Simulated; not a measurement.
# Ga2Ca2, PBE with spin-orbit coupling: a self-consistent calculation at fixed positions

Program: an electronic-structure code (development build), plane waves with its own PAW datasets. The cell is a known structure type with other elements put in, at an estimated volume, with no exact symmetry. It was generated, and needn't be a real material.

## Input

Lengths are in Å, energies in eV and positions fractional. Keys for the starting density, mixing and convergence are left out.

```yaml
crystal:
  lattice:
    - [4.60702216, -0.05162062, -0.04296691]
    - [2.36419663, -5.44268058, 0.01539007]
    - [0.03762608, 0.02746725, -4.09186161]
  atoms:
    - { symbol: Ga, position: [0.34336, 0.2107, 0.788777] }
    - { symbol: Ga, position: [0.522119, 0.877166, 0.239177] }
    - { symbol: Ca, position: [0.127113, 0.741008, 0.722631] }
    - { symbol: Ca, position: [0.831892, 0.298973, 0.301072] }
kpoints:
  mp_grid: { grid: [4, 4, 5], shift: [0.5, 0.0, 0.0] }
magnetization:
  noncollinear: true
  spin_orbit: true
scf:
  occupations: { method: fermi_dirac }
hamiltonian:
  pseudopotentials: { kind: paw_fr }
  xc: pbe
basis:
  ecutwfc: 420
```

## Result

- Free energy: -11201.5919 eV per cell, -2800.3980 eV per atom (its zero depends on the PAW datasets)
- Energy extrapolated to zero smearing: -11201.5513 eV per cell
- Valence electrons: 46
- k-points at the start of the run: 40
- Spin: spinor wavefunctions, with every site's spin moment under 0.01 μB

Electrons near each atom are the smooth valence density's integral over a sphere (radii in Å: Ga 1.40, Ca 1.40). The spheres may overlap, only waves up to 11 Å⁻¹ are summed, and the values aren't ionic charges.

| Atom | Electrons |
|---|---|
| Ga 1 | 12.02 |
| Ga 2 | 11.98 |
| Ca 3 | 8.44 |
| Ca 4 | 8.46 |

Long-wave Fourier components of the smooth valence density, as its integral over the cell times exp(-iG·r), in electrons:

| h k l | d, Å | Re | Im |
|---|---|---|---|
| 0 1 0 | 5.415 | 8.15 | -2.77 |
| 1 1 0 | 4.273 | -9.00 | -2.74 |
| 1 0 0 | 4.204 | -7.97 | -6.31 |
| 0 0 1 | 4.091 | -0.10 | -0.03 |
| 0 1 -1 | 3.286 | -2.68 | 2.19 |
| 0 1 1 | 3.243 | 6.01 | -4.18 |
| 1 1 1 | 2.973 | -20.5 | 0.04 |
| 1 0 1 | 2.966 | 13.7 | 2.75 |
| 1 1 -1 | 2.938 | 11.7 | 1.85 |
| 1 0 -1 | 2.900 | -20.0 | -7.75 |
| 1 2 0 | 2.873 | -9.60 | 1.17 |
| 1 -1 0 | 2.811 | -8.60 | -1.94 |
| 0 2 0 | 2.708 | -16.6 | 6.92 |
| 1 2 1 | 2.352 | -17.7 | 3.85 |

This state isn't known to be the ground state.
